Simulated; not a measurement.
# Ru4Sb8, LDA: a self-consistent calculation at fixed positions

Program: an electronic-structure code (development build), plane waves with its own PAW datasets. The cell is strained, with displaced atoms. It was generated, and needn't be a real material.

## Input

Lengths are in Å, energies in eV and positions fractional. Keys for the starting density, mixing and convergence are left out.

```yaml
crystal:
  lattice:
    - [6.071612, -0.008238, -0.000433]
    - [-0.009239, 6.771557, -0.012551]
    - [-0.000463, -0.011956, 6.458582]
  atoms:
    - { symbol: Ru, position: [0.974991, 0.996156, 0.001884] }
    - { symbol: Ru, position: [0.02147, 0.986842, 0.527392] }
    - { symbol: Ru, position: [0.48945, 0.490131, 0.296578] }
    - { symbol: Ru, position: [0.522324, 0.51201, 0.722001] }
    - { symbol: Sb, position: [0.180978, 0.353372, 0.962616] }
    - { symbol: Sb, position: [0.184012, 0.338712, 0.498795] }
    - { symbol: Sb, position: [0.82484, 0.629081, 0.017698] }
    - { symbol: Sb, position: [0.799954, 0.640178, 0.513311] }
    - { symbol: Sb, position: [0.683259, 0.173771, 0.251984] }
    - { symbol: Sb, position: [0.65008, 0.156592, 0.759672] }
    - { symbol: Sb, position: [0.310041, 0.854343, 0.235042] }
    - { symbol: Sb, position: [0.338215, 0.895161, 0.753902] }
kpoints:
  mp_grid: { grid: [3, 3, 3], shift: [0.5, 0.0, 0.5] }
magnetization:
  spin_polarized: false
scf:
  occupations: { method: fermi_dirac }
  lower_state_search: "off"
hamiltonian:
  pseudopotentials: { kind: paw }
  xc: lda
basis:
  ecutwfc: 420
```

## Result

- Free energy: -73719.4796 eV per cell, -6143.2900 eV per atom (its zero depends on the PAW datasets)
- Energy extrapolated to zero smearing: -73719.3896 eV per cell
- Valence electrons: 184
- k-points at the start of the run: 14
- Spin: not polarised

Electrons near each atom are the smooth valence density's integral over a sphere (radii in Å: Ru 1.40, Sb 1.40). The spheres may overlap, only waves up to 11 Å⁻¹ are summed, and the values aren't ionic charges.

| Atom | Electrons |
|---|---|
| Ru 1 | 15.15 |
| Ru 2 | 15.20 |
| Ru 3 | 15.39 |
| Ru 4 | 15.43 |
| Sb 5 | 13.12 |
| Sb 6 | 13.29 |
| Sb 7 | 13.16 |
| Sb 8 | 13.41 |
| Sb 9 | 13.19 |
| Sb 10 | 13.30 |
| Sb 11 | 13.14 |
| Sb 12 | 13.32 |

Long-wave Fourier components of the smooth valence density, as its integral over the cell times exp(-iG·r), in electrons:

| h k l | d, Å | Re | Im |
|---|---|---|---|
| 0 1 0 | 6.771 | -0.57 | -4.36 |
| 0 0 1 | 6.458 | -4.67 | 5.28 |
| 1 0 0 | 6.072 | -4.01 | 0.87 |
| 0 1 -1 | 4.682 | 4.40 | -3.35 |
| 0 1 1 | 4.665 | 7.95 | 3.79 |
| 1 -1 0 | 4.527 | 27.4 | -9.73 |
| 1 1 0 | 4.514 | 24.0 | -4.44 |
| 1 0 -1 | 4.424 | 6.14 | 3.78 |
| 1 0 1 | 4.423 | 7.35 | 1.21 |
| 1 -1 1 | 3.711 | -9.18 | 6.53 |
| 1 1 -1 | 3.705 | -7.78 | 10.6 |
| 1 -1 -1 | 3.703 | -10.5 | -0.33 |
| 1 1 1 | 3.696 | -1.13 | -3.38 |
| 0 2 0 | 3.386 | 23.8 | 2.76 |

This state isn't known to be the ground state.
